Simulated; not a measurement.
# Gd2In2Ag4, PBE: a self-consistent calculation at fixed positions

Program: an electronic-structure code (development build), plane waves with its own PAW datasets. The cell is a known structure type with other elements put in, at an estimated volume. It was generated, and needn't be a real material.

## Input

Lengths are in Å, energies in eV and positions fractional. Keys for the starting density, mixing and convergence are left out.

```yaml
crystal:
  lattice:
    - [3.51339971, 3.51339971, 7.02679941]
    - [-3.51339971, 3.51339971, 0.0]
    - [3.51339971, 3.51339971, 0.0]
  atoms:
    - { symbol: Gd, position: [0.0, 0.0, 0.0] }
    - { symbol: Gd, position: [0.5, 0.5, 0.0] }
    - { symbol: In, position: [0.0, 0.5, 0.5] }
    - { symbol: In, position: [0.5, 0.0, 0.5] }
    - { symbol: Ag, position: [0.25, 0.0, 0.25] }
    - { symbol: Ag, position: [0.75, 0.5, 0.25] }
    - { symbol: Ag, position: [0.25, 0.5, 0.75] }
    - { symbol: Ag, position: [0.75, 0.0, 0.75] }
kpoints:
  mp_grid: { grid: [3, 4, 5], shift: [0.5, 0.5, 0.0] }
magnetization:
  spin_polarized: true
scf:
  occupations: { method: fermi_dirac, width: 0.028 }
hamiltonian:
  pseudopotentials: { kind: paw }
  xc: pbe
basis:
  ecutwfc: 420
```

## Result

- Free energy: -60225.3087 eV per cell, -7528.1636 eV per atom (its zero depends on the PAW datasets)
- Energy extrapolated to zero smearing: -60225.3045 eV per cell
- Valence electrons: 138
- k-points at the start of the run: 16
- Spin: collinear
- Total spin moment of the cell: about 14.3 μB

Electrons near each atom are the smooth valence density's integral over a sphere (radii in Å: Gd 1.40, In 1.40, Ag 1.40). The spheres may overlap, only waves up to 11 Å⁻¹ are summed, and the values aren't ionic charges. The spin moments are the program's own, from other spheres that don't overlap.

| Atom | Electrons | Spin moment, μB |
|---|---|---|
| Gd 1 | 15.72 | 6.99 |
| Gd 2 | 15.72 | 6.99 |
| In 3 | 11.46 | -0.01 |
| In 4 | 11.46 | -0.01 |
| Ag 5 | 18.11 | 0.01 |
| Ag 6 | 18.11 | 0.01 |
| Ag 7 | 18.11 | 0.01 |
| Ag 8 | 18.11 | 0.01 |

Long-wave Fourier components of the smooth valence density, as its integral over the cell times exp(-iG·r), in electrons:

| h k l | d, Å | Re | Im |
|---|---|---|---|
| 0 0 1 | 4.057 | 6.88 | 0.00 |
| 1 1 0 | 4.057 | 6.87 | 0.00 |
| 1 -1 0 | 4.057 | 6.87 | 0.00 |
| 2 0 1 | 4.057 | 6.87 | 0.00 |
| 1 1 1 | 3.513 | -15.3 | 0.00 |
| 1 -1 1 | 3.513 | -15.3 | 0.00 |
| 2 0 0 | 3.513 | -15.3 | 0.00 |
| 0 2 0 | 2.484 | 72.6 | 0.00 |
| 2 0 2 | 2.484 | 72.6 | 0.00 |
| 3 1 1 | 2.484 | 72.6 | 0.00 |
| 3 -1 1 | 2.484 | 72.6 | 0.00 |
| 1 1 -1 | 2.484 | 72.6 | 0.00 |
| 1 -1 -1 | 2.484 | 72.6 | 0.00 |
| 0 2 1 | 2.119 | 3.98 | 0.00 |

This state isn't known to be the ground state.
